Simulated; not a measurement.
# RuHf, r2SCAN: a self-consistent calculation at fixed positions

Program: an electronic-structure code (development build), plane waves with its own PAW datasets. The cell is strained, with displaced atoms. It was generated, and needn't be a real material.

## Input

Lengths are in Å, energies in eV and positions fractional. Keys for the starting density, mixing and convergence are left out.

```yaml
crystal:
  lattice:
    - [3.186723, 0.059981, 0.028599]
    - [0.059981, 3.159883, 0.039504]
    - [0.028599, 0.039504, 3.147071]
  atoms:
    - { symbol: Ru, position: [0.504852, 0.52776, 0.514816] }
    - { symbol: Hf, position: [0.027199, 0.997865, 0.993775] }
kpoints:
  mp_grid: { grid: [6, 6, 6], shift: [0.5, 0.5, 0.5] }
magnetization:
  spin_polarized: false
scf:
  occupations: { method: fermi_dirac }
  lower_state_search: "off"
hamiltonian:
  pseudopotentials: { kind: paw }
  xc: r2scan
basis:
  ecutwfc: 500
```

## Result

- Free energy: -21625.3174 eV per cell, -10812.6587 eV per atom (its zero depends on the PAW datasets)
- Energy extrapolated to zero smearing: -21625.3075 eV per cell
- Valence electrons: 42
- k-points at the start of the run: 108
- Spin: not polarised

Electrons near each atom are the smooth valence density's integral over a sphere (radii in Å: Ru 1.40, Hf 1.40). The spheres may overlap, only waves up to 11 Å⁻¹ are summed, and the values aren't ionic charges.

| Atom | Electrons |
|---|---|
| Ru 1 | 15.49 |
| Hf 2 | 24.32 |

Long-wave Fourier components of the smooth valence density, as its integral over the cell times exp(-iG·r), in electrons:

| h k l | d, Å | Re | Im |
|---|---|---|---|
| 1 0 0 | 3.185 | 7.60 | -2.78 |
| 0 1 0 | 3.158 | 7.99 | 2.03 |
| 0 0 1 | 3.146 | 7.86 | 1.66 |
| 1 1 0 | 2.285 | 20.7 | -3.63 |
| 1 0 1 | 2.258 | 20.6 | -2.67 |
| 0 1 1 | 2.256 | 20.5 | -1.11 |
| 1 0 -1 | 2.219 | 20.0 | -2.40 |
| 0 1 -1 | 2.202 | 20.1 | -0.89 |
| 1 -1 0 | 2.201 | 19.8 | -1.50 |
| 1 1 1 | 1.876 | 6.31 | 0.16 |
| 1 1 -1 | 1.823 | 5.84 | -1.57 |
| 1 -1 -1 | 1.808 | 5.84 | -3.46 |
| 1 -1 1 | 1.799 | 5.84 | -1.77 |
| 2 0 0 | 1.592 | 11.8 | -3.14 |

This state isn't known to be the ground state.
